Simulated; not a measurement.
# ScSe, r2SCAN with spin-orbit coupling: a self-consistent calculation at fixed positions

Program: an electronic-structure code (development build), plane waves with its own PAW datasets. The cell is a known structure type with other elements put in, at an estimated volume. It was generated, and needn't be a real material.

## Input

Lengths are in Å, energies in eV and positions fractional. Keys for the starting density, mixing and convergence are left out.

```yaml
crystal:
  lattice:
    - [3.608033, 0.0, 0.0]
    - [0.0, 3.608033, 0.0]
    - [0.0, 0.0, 3.608033]
  atoms:
    - { symbol: Sc, position: [0.5, 0.5, 0.5] }
    - { symbol: Se, position: [0.0, 0.0, 0.0] }
kpoints:
  mp_grid: { grid: [5, 5, 5], shift: [0.0, 0.0, 0.0] }
magnetization:
  noncollinear: true
  spin_orbit: true
scf:
  occupations: { method: fermi_dirac }
hamiltonian:
  pseudopotentials: { kind: paw_fr }
  xc: r2scan
basis:
  ecutwfc: 500
```

## Result

- Free energy: -7617.3203 eV per cell, -3808.6602 eV per atom (its zero depends on the PAW datasets)
- Energy extrapolated to zero smearing: -7617.2798 eV per cell
- Valence electrons: 27
- k-points at the start of the run: 10
- Spin: spinor wavefunctions, with every site's spin moment under 0.01 μB

Electrons near each atom are the smooth valence density's integral over a sphere (radii in Å: Sc 1.40, Se 1.40). The spheres may overlap, only waves up to 11 Å⁻¹ are summed, and the values aren't ionic charges.

| Atom | Electrons |
|---|---|
| Sc 1 | 9.32 |
| Se 2 | 15.00 |

Long-wave Fourier components of the smooth valence density, as the integral over the cell of the density times exp(-iG·r), in electrons:

| h k l | d, Å | Re | Im |
|---|---|---|---|
| 0 0 1 | 3.608 | 5.00 | 0.00 |
| 0 1 0 | 3.608 | 5.00 | 0.00 |
| 1 0 0 | 3.608 | 5.00 | 0.00 |
| 0 1 1 | 2.551 | 15.1 | 0.00 |
| 0 1 -1 | 2.551 | 15.1 | 0.00 |
| 1 0 1 | 2.551 | 15.1 | 0.00 |
| 1 0 -1 | 2.551 | 15.1 | 0.00 |
| 1 1 0 | 2.551 | 15.1 | 0.00 |
| 1 -1 0 | 2.551 | 15.1 | 0.00 |
| 1 1 1 | 2.083 | 3.70 | 0.00 |
| 1 1 -1 | 2.083 | 3.70 | 0.00 |
| 1 -1 1 | 2.083 | 3.70 | 0.00 |
| 1 -1 -1 | 2.083 | 3.70 | 0.00 |
| 0 0 2 | 1.804 | 10.5 | 0.00 |

A later search on this cell and these settings reached a state 67 meV per atom lower, so the state above isn't the ground state.
